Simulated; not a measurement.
# Li2Rh2Sn8, r2SCAN: a self-consistent calculation at fixed positions

Program: an electronic-structure code (development build), plane waves with its own PAW datasets. The cell matches entry 1536690 of the Crystallography Open Database, at 0.991 times its volume per atom.

## Input

Lengths are in Å, energies in eV and positions fractional. Keys for the starting density, mixing and convergence are left out.

```yaml
crystal:
  lattice:
    - [-3.28409799, 3.28409799, 5.66552147]
    - [3.28409799, -3.28409799, 5.66552147]
    - [3.28409799, 3.28409799, -5.66552147]
  atoms:
    - { symbol: Li, position: [0.0, 0.0, 0.0] }
    - { symbol: Li, position: [0.5, 0.5, 0.0] }
    - { symbol: Rh, position: [0.25, 0.25, 0.0] }
    - { symbol: Rh, position: [0.75, 0.75, 0.0] }
    - { symbol: Sn, position: [0.70492, 0.52566, 0.5] }
    - { symbol: Sn, position: [0.52566, 0.02566, 0.82074] }
    - { symbol: Sn, position: [0.02566, 0.20492, 0.5] }
    - { symbol: Sn, position: [0.20492, 0.70492, 0.17926] }
    - { symbol: Sn, position: [0.79508, 0.29508, 0.82074] }
    - { symbol: Sn, position: [0.97434, 0.79508, 0.5] }
    - { symbol: Sn, position: [0.47434, 0.97434, 0.17926] }
    - { symbol: Sn, position: [0.29508, 0.47434, 0.5] }
kpoints:
  mp_grid: { grid: [3, 3, 4], shift: [0.5, 0.5, 0.5] }
magnetization:
  spin_polarized: false
scf:
  occupations: { method: fermi_dirac }
  lower_state_search: "off"
hamiltonian:
  pseudopotentials: { kind: paw }
  xc: r2scan
basis:
  ecutwfc: 500
```

## Result

- Free energy: -61553.7900 eV per cell, -5129.4825 eV per atom (its zero depends on the PAW datasets)
- Energy extrapolated to zero smearing: -61553.7503 eV per cell
- Valence electrons: 152
- k-points at the start of the run: 12
- Spin: not polarised

Electrons near each atom are the smooth valence density's integral over a sphere (radii in Å: Li 1.40, Rh 1.40, Sn 1.40). The spheres may overlap, only waves up to 11 Å⁻¹ are summed, and the values aren't ionic charges.

| Atom | Electrons |
|---|---|
| Li 1 | 2.85 |
| Li 2 | 2.85 |
| Rh 3 | 16.37 |
| Rh 4 | 16.37 |
| Sn 5 | 12.28 |
| Sn 6 | 12.28 |
| Sn 7 | 12.28 |
| Sn 8 | 12.28 |
| Sn 9 | 12.28 |
| Sn 10 | 12.28 |
| Sn 11 | 12.28 |
| Sn 12 | 12.28 |

Long-wave Fourier components of the smooth valence density, as its integral over the cell times exp(-iG·r), in electrons:

| h k l | d, Å | Re | Im |
|---|---|---|---|
| 1 1 -1 | 5.665 | -36.1 | 0.00 |
| 1 -1 0 | 4.644 | 7.78 | 0.00 |
| 0 0 1 | 4.644 | 7.79 | 0.00 |
| 0 2 -1 | 3.592 | -17.9 | 0.00 |
| 1 1 -2 | 3.592 | -17.9 | 0.00 |
| 2 0 -1 | 3.592 | -17.9 | 0.00 |
| 1 1 0 | 3.592 | -17.9 | 0.00 |
| 1 -1 1 | 3.284 | -3.04 | 0.00 |
| 1 -1 -1 | 3.284 | -3.04 | 0.00 |
| 0 1 1 | 2.843 | 31.5 | 0.00 |
| 0 1 -2 | 2.843 | -31.5 | 0.00 |
| 1 0 -2 | 2.843 | 31.5 | 0.00 |
| 1 -2 0 | 2.843 | -31.5 | 0.00 |
| 1 -2 1 | 2.843 | 31.5 | 0.00 |

This state isn't known to be the ground state.
